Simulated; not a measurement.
# Bi2O6Al, a composed functional: a self-consistent calculation at fixed positions

Program: an electronic-structure code (development build), plane waves with its own PAW datasets. The cell is a crystal's, with a point defect. It was generated, and needn't be a real material.

## Input

Lengths are in Å, energies in eV and positions fractional. Keys for the starting density, mixing and convergence are left out.

```yaml
crystal:
  lattice:
    - [2.652013, 4.655081, 0.026918]
    - [-2.725453, 4.697481, -0.01921]
    - [0.06279, -3.113825, 4.503495]
  atoms:
    - { symbol: Bi, position: [0.996315, 0.984018, 0.995481] }
    - { symbol: Bi, position: [0.512412, 0.48371, 0.504264] }
    - { symbol: O, position: [0.508651, 0.414689, 0.867379] }
    - { symbol: O, position: [0.951715, 0.497804, 0.884152] }
    - { symbol: O, position: [0.429386, 0.954369, 0.864678] }
    - { symbol: O, position: [0.427221, 0.950138, 0.370584] }
    - { symbol: O, position: [0.933931, 0.969865, 0.370295] }
    - { symbol: O, position: [0.990127, 0.44786, 0.387031] }
    - { symbol: Al, position: [0.709461, 0.711733, 0.138723] }
kpoints:
  mp_grid: { grid: [4, 4, 4], shift: [0.5, 0.0, 0.5] }
magnetization:
  spin_polarized: false
scf:
  occupations: { method: fermi_dirac, width: 0.0232 }
  lower_state_search: "off"
hamiltonian:
  pseudopotentials: { kind: paw }
  xc: { exchange: r2scan, correlation: pbesol }
total_charge: -2
basis:
  ecutwfc: 500
```

## Result

- Free energy: -28790.5668 eV per cell, -3198.9519 eV per atom (its zero depends on the PAW datasets)
- Energy extrapolated to zero smearing: -28790.5609 eV per cell
- Valence electrons: 71
- k-points at the start of the run: 32
- Spin: not polarised

Electrons near each atom are the smooth valence density's integral over a sphere (radii in Å: Bi 1.40, O 0.95, Al 1.40). The spheres may overlap, only waves up to 11 Å⁻¹ are summed, and the values aren't ionic charges.

| Atom | Electrons |
|---|---|
| Bi 1 | 12.72 |
| Bi 2 | 12.74 |
| O 3 | 5.75 |
| O 4 | 5.75 |
| O 5 | 5.69 |
| O 6 | 5.73 |
| O 7 | 5.77 |
| O 8 | 5.70 |
| Al 9 | 3.85 |

Long-wave Fourier components of the smooth valence density, as its integral over the cell times exp(-iG·r), in electrons:

| h k l | d, Å | Re | Im |
|---|---|---|---|
| 0 0 1 | 4.506 | 0.54 | -0.11 |
| 1 1 -1 | 4.416 | -0.32 | -0.59 |
| 0 1 0 | 4.414 | 0.17 | 0.81 |
| 1 0 0 | 4.401 | 0.09 | 1.96 |
| 0 1 -1 | 3.880 | 9.96 | 8.10 |
| 1 1 0 | 3.849 | 9.92 | -4.32 |
| 1 0 -1 | 3.792 | 10.9 | 7.05 |
| 1 0 1 | 2.750 | 9.15 | -6.30 |
| 1 1 -2 | 2.736 | 8.99 | 7.22 |
| 0 1 1 | 2.724 | 10.0 | -5.12 |
| 1 2 -1 | 2.715 | 5.36 | 0.49 |
| 1 -1 0 | 2.688 | 5.32 | -4.53 |
| 2 1 -1 | 2.679 | 6.16 | 0.45 |
| 0 1 -2 | 2.357 | -1.76 | -1.23 |

This state isn't known to be the ground state.
